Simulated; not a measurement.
# VB7N8, r2SCAN: a self-consistent calculation at fixed positions

Program: an electronic-structure code (development build), plane waves with its own PAW datasets. The cell is a crystal's, with a point defect. It was generated, and needn't be a real material.

## Input

Lengths are in Å, energies in eV and positions fractional. Keys for the starting density, mixing and convergence are left out.

```yaml
crystal:
  lattice:
    - [0.0, 3.65939299, 3.65939299]
    - [3.65939299, 0.0, 3.65939299]
    - [3.65939299, 3.65939299, 0.0]
  atoms:
    - { symbol: V, position: [0.0, 0.0, 0.0], spin: 3.0 }
    - { symbol: B, position: [0.0, 0.0, 0.5] }
    - { symbol: B, position: [0.0, 0.5, 0.0] }
    - { symbol: B, position: [0.0, 0.5, 0.5] }
    - { symbol: B, position: [0.5, 0.0, 0.0] }
    - { symbol: B, position: [0.5, 0.0, 0.5] }
    - { symbol: B, position: [0.5, 0.5, 0.0] }
    - { symbol: B, position: [0.5, 0.5, 0.5] }
    - { symbol: "N", position: [0.125, 0.125, 0.125] }
    - { symbol: "N", position: [0.125, 0.125, 0.625] }
    - { symbol: "N", position: [0.125, 0.625, 0.125] }
    - { symbol: "N", position: [0.125, 0.625, 0.625] }
    - { symbol: "N", position: [0.625, 0.125, 0.125] }
    - { symbol: "N", position: [0.625, 0.125, 0.625] }
    - { symbol: "N", position: [0.625, 0.625, 0.125] }
    - { symbol: "N", position: [0.625, 0.625, 0.625] }
kpoints:
  mp_grid: { grid: [4, 4, 4], shift: [0.0, 0.0, 0.0] }
magnetization:
  spin_polarized: true
scf:
  occupations: { method: fermi_dirac, width: 0.0774 }
hamiltonian:
  pseudopotentials: { kind: paw }
  xc: r2scan
basis:
  ecutwfc: 500
total_charge: -1
```

## Result

- Free energy: -7083.1724 eV per cell, -442.6983 eV per atom (its zero depends on the PAW datasets)
- Energy extrapolated to zero smearing: -7083.1485 eV per cell
- Valence electrons: 75
- k-points at the start of the run: 8
- Spin: collinear
- Total spin moment of the cell: about 1.9 μB

Electrons near each atom are the smooth valence density's integral over a sphere (radii in Å: V 1.40, B 1.15, N 1.02). The spheres may overlap, only waves up to 11 Å⁻¹ are summed, and the values aren't ionic charges. The spin moments are the program's own, from other spheres that don't overlap.

| Atom | Electrons | Spin moment, μB |
|---|---|---|
| V 1 | 17.25 | 0.88 |
| B 2 | 4.20 | 0.03 |
| B 3 | 4.20 | 0.03 |
| B 4 | 4.20 | 0.03 |
| B 5 | 4.20 | 0.03 |
| B 6 | 4.20 | 0.03 |
| B 7 | 4.20 | 0.03 |
| B 8 | 4.16 | 0.00 |
| N 9 | 5.81 | 0.00 |
| N 10 | 5.81 | 0.00 |
| N 11 | 5.81 | 0.00 |
| N 12 | 5.50 | 0.00 |
| N 13 | 5.81 | 0.00 |
| N 14 | 5.50 | 0.00 |
| N 15 | 5.50 | 0.00 |
| N 16 | 5.50 | 0.00 |

Long-wave Fourier components of the smooth valence density, as its integral over the cell times exp(-iG·r), in electrons:

| h k l | d, Å | Re | Im |
|---|---|---|---|
| 0 0 1 | 4.226 | 8.48 | -0.10 |
| 0 1 0 | 4.226 | 8.48 | -0.10 |
| 1 0 0 | 4.226 | 8.48 | -0.10 |
| 1 1 1 | 4.226 | 8.48 | 0.10 |
| 0 1 1 | 3.659 | 7.96 | 0.00 |
| 1 0 1 | 3.659 | 7.96 | 0.00 |
| 1 1 0 | 3.659 | 7.96 | 0.00 |
| 0 1 -1 | 2.588 | 6.72 | 0.00 |
| 1 0 -1 | 2.588 | 6.72 | 0.00 |
| 1 1 2 | 2.588 | 6.72 | 0.00 |
| 1 2 1 | 2.588 | 6.72 | 0.00 |
| 1 -1 0 | 2.588 | 6.72 | 0.00 |
| 2 1 1 | 2.588 | 6.72 | 0.00 |
| 0 1 2 | 2.207 | 5.89 | -0.04 |

This state isn't known to be the ground state.
